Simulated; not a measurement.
# K2Fe3S6, RPBE +U: a self-consistent calculation at fixed positions

Program: an electronic-structure code (development build), plane waves with its own PAW datasets. The cell is a crystal's, with a point defect. It was generated, and needn't be a real material.

## Input

Lengths are in Å, energies in eV and positions fractional. Keys for the starting density, mixing and convergence are left out.

```yaml
crystal:
  lattice:
    - [4.647219, 5.619811, 0.090687]
    - [4.450748, -5.458466, -0.005915]
    - [-0.050878, -0.047613, -5.73057]
  atoms:
    - { symbol: K, position: [0.665171, 0.33342, 0.774396] }
    - { symbol: K, position: [0.328457, 0.682244, 0.253682] }
    - { symbol: Fe, position: [0.857834, 0.863899, 0.014932] }
    - { symbol: Fe, position: [0.154313, 0.154003, 0.503322] }
    - { symbol: Fe, position: [0.144668, 0.145658, 0.006799] }
    - { symbol: S, position: [0.108069, 0.868225, 0.75076] }
    - { symbol: S, position: [0.869256, 0.129184, 0.249366] }
    - { symbol: S, position: [0.621332, 0.834103, 0.741786] }
    - { symbol: S, position: [0.394991, 0.156505, 0.24894] }
    - { symbol: S, position: [0.814933, 0.603077, 0.258841] }
    - { symbol: S, position: [0.172046, 0.411222, 0.738109] }
kpoints:
  mp_grid: { grid: [3, 3, 3], shift: [0.5, 0.5, 0.0] }
magnetization:
  spin_polarized: false
scf:
  occupations: { method: fermi_dirac }
  lower_state_search: "off"
hamiltonian:
  pseudopotentials: { kind: paw }
  xc: rpbe
  hubbard:
    projectors: all-electron-ortho-atomic
    sites: [{ species: Fe, l: d, u_eff: 4.1 }]
basis:
  ecutwfc: 420
```

## Result

- Free energy: -21965.4099 eV per cell, -1996.8554 eV per atom (its zero depends on the PAW datasets)
- Energy extrapolated to zero smearing: -21965.2943 eV per cell
- Valence electrons: 102
- k-points at the start of the run: 14
- Spin: not polarised

Electrons near each atom are the smooth valence density's integral over a sphere (radii in Å: K 1.40, Fe 1.40, S 1.32). The spheres may overlap, only waves up to 11 Å⁻¹ are summed, and the values aren't ionic charges.

| Atom | Electrons |
|---|---|
| K 1 | 7.79 |
| K 2 | 7.79 |
| Fe 3 | 15.69 |
| Fe 4 | 15.52 |
| Fe 5 | 15.57 |
| S 6 | 5.21 |
| S 7 | 5.23 |
| S 8 | 5.11 |
| S 9 | 5.29 |
| S 10 | 5.11 |
| S 11 | 5.26 |

Eigenvalues of the Hubbard occupation matrices (for one spin):

- Fe 3 3d: 0.45 0.48 0.52 0.94 0.96
- Fe 4 3d: 0.27 0.37 0.75 0.97 0.98
- Fe 5 3d: 0.27 0.29 0.89 0.94 0.96

Long-wave Fourier components of the smooth valence density, as its integral over the cell times exp(-iG·r), in electrons:

| h k l | d, Å | Re | Im |
|---|---|---|---|
| 1 0 0 | 7.151 | 23.4 | -11.3 |
| 0 1 0 | 6.908 | 24.0 | -11.7 |
| 0 0 1 | 5.729 | 14.4 | -1.71 |
| 1 -1 0 | 5.536 | 37.7 | 0.06 |
| 1 1 0 | 4.546 | -4.58 | -12.0 |
| 1 0 -1 | 4.526 | 11.4 | 12.0 |
| 1 0 1 | 4.418 | 5.53 | 11.5 |
| 0 1 -1 | 4.417 | 5.31 | 11.2 |
| 0 1 1 | 4.403 | 13.2 | 7.28 |
| 1 -1 -1 | 4.014 | 9.61 | -0.40 |
| 1 -1 1 | 3.949 | 15.1 | -0.99 |
| 1 1 -1 | 3.592 | 1.80 | 11.5 |
| 2 0 0 | 3.576 | -18.9 | -12.0 |
| 1 1 1 | 3.531 | -0.92 | 11.7 |

This state isn't known to be the ground state.
